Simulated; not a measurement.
# Cu16I16Ni, PBE: a self-consistent calculation at fixed positions

Program: an electronic-structure code (development build), plane waves with its own PAW datasets. The cell is a crystal's, with a point defect. It was generated, and needn't be a real material.

## Input

Lengths are in Å, energies in eV and positions fractional. Keys for the starting density, mixing and convergence are left out.

```yaml
crystal:
  lattice:
    - [-3.274893, 5.940889, 2.859489]
    - [3.169078, -6.102604, 8.796081]
    - [9.423186, 5.79305, 2.753673]
  atoms:
    - { symbol: Cu, position: [0.006238, 0.992807, 0.992435] }
    - { symbol: Cu, position: [0.028464, 0.252163, 0.25275] }
    - { symbol: Cu, position: [0.035099, 0.523579, 0.491408] }
    - { symbol: Cu, position: [0.024101, 0.751277, 0.737229] }
    - { symbol: Cu, position: [0.491718, 0.015399, 0.501507] }
    - { symbol: Cu, position: [0.513044, 0.236153, 0.755154] }
    - { symbol: Cu, position: [0.506168, 0.628144, 0.608021] }
    - { symbol: Cu, position: [0.498834, 0.497709, 0.005013] }
    - { symbol: Cu, position: [0.510662, 0.890649, 0.878995] }
    - { symbol: Cu, position: [0.502077, 0.73672, 0.252289] }
    - { symbol: Cu, position: [0.514835, 0.134722, 0.126603] }
    - { symbol: Cu, position: [0.518949, 0.419851, 0.37815] }
    - { symbol: Cu, position: [0.009865, 0.62047, 0.128144] }
    - { symbol: Cu, position: [0.990693, 0.891856, 0.367061] }
    - { symbol: Cu, position: [0.006502, 0.115211, 0.650427] }
    - { symbol: Cu, position: [0.991097, 0.382496, 0.866927] }
    - { symbol: I, position: [0.137934, 0.073697, 0.178348] }
    - { symbol: I, position: [0.094724, 0.308443, 0.452099] }
    - { symbol: I, position: [0.127588, 0.557949, 0.687018] }
    - { symbol: I, position: [0.102403, 0.791823, 0.937709] }
    - { symbol: I, position: [0.617318, 0.063568, 0.69538] }
    - { symbol: I, position: [0.592331, 0.298503, 0.938654] }
    - { symbol: I, position: [0.636849, 0.665732, 0.796181] }
    - { symbol: I, position: [0.610436, 0.544438, 0.1867] }
    - { symbol: I, position: [0.633281, 0.928986, 0.080214] }
    - { symbol: I, position: [0.638436, 0.815847, 0.437641] }
    - { symbol: I, position: [0.637237, 0.200258, 0.300115] }
    - { symbol: I, position: [0.640568, 0.460136, 0.558637] }
    - { symbol: I, position: [0.084662, 0.672556, 0.34335] }
    - { symbol: I, position: [0.110952, 0.92991, 0.574511] }
    - { symbol: I, position: [0.112552, 0.183603, 0.830286] }
    - { symbol: I, position: [0.085543, 0.43104, 0.061256] }
    - { symbol: Ni, position: [0.463871, 0.831318, 0.64375] }
kpoints:
  mp_grid: { grid: [3, 2, 2], shift: [0.5, 0.0, 0.5] }
magnetization:
  spin_polarized: false
scf:
  occupations: { method: fermi_dirac }
  lower_state_search: "off"
hamiltonian:
  pseudopotentials: { kind: paw }
  xc: pbe
basis:
  ecutwfc: 420
```

## Result

- Free energy: -232047.4360 eV per cell, -7031.7405 eV per atom (its zero depends on the PAW datasets)
- Energy extrapolated to zero smearing: -232047.4236 eV per cell
- Valence electrons: 594
- k-points at the start of the run: 6
- Spin: not polarised

Electrons near each atom are the smooth valence density's integral over a sphere (radii in Å: Cu 1.40, I 1.40, Ni 1.38). The spheres may overlap, only waves up to 11 Å⁻¹ are summed, and the values aren't ionic charges.

| Atom | Electrons |
|---|---|
| Cu 1 | 18.52 |
| Cu 2 | 18.49 |
| Cu 3 | 19.04 |
| Cu 4 | 18.66 |
| Cu 5 | 18.47 |
| Cu 6 | 18.58 |
| Cu 7 | 18.79 |
| Cu 8 | 18.47 |
| Cu 9 | 18.32 |
| Cu 10 | 18.35 |
| Cu 11 | 18.63 |
| Cu 12 | 18.63 |
| Cu 13 | 18.47 |
| Cu 14 | 18.46 |
| Cu 15 | 18.46 |
| Cu 16 | 18.51 |
| I 17 | 15.22 |
| I 18 | 15.18 |
| I 19 | 15.25 |
| I 20 | 15.18 |
| I 21 | 15.25 |
| I 22 | 15.22 |
| I 23 | 15.17 |
| I 24 | 15.25 |
| I 25 | 15.18 |
| I 26 | 15.23 |
| I 27 | 15.17 |
| I 28 | 15.21 |
| I 29 | 15.39 |
| I 30 | 15.23 |
| I 31 | 15.22 |
| I 32 | 15.20 |
| Ni 33 | 17.49 |

Long-wave Fourier components of the smooth valence density, as its integral over the cell times exp(-iG·r), in electrons:

| h k l | d, Å | Re | Im |
|---|---|---|---|
| 0 0 1 | 11.085 | -12.5 | 15.2 |
| 0 1 0 | 10.578 | 0.72 | 16.5 |
| 0 1 1 | 8.508 | -9.12 | -9.84 |
| 0 1 -1 | 7.013 | 14.8 | -41.7 |
| 1 0 0 | 6.986 | -7.85 | 2.91 |
| 1 -1 0 | 6.795 | -8.24 | 6.54 |
| 1 0 1 | 6.468 | 16.4 | -5.43 |
| 1 -1 1 | 5.941 | 0.91 | -29.3 |
| 1 -1 -1 | 5.656 | 7.84 | 5.19 |
| 0 0 2 | 5.542 | -5.93 | -17.3 |
| 1 0 -1 | 5.476 | 0.06 | 9.64 |
| 0 1 2 | 5.347 | 5.34 | -4.16 |
| 0 2 0 | 5.289 | 9.53 | -7.15 |
| 1 1 0 | 5.185 | -4.14 | -10.5 |

This state isn't known to be the ground state.
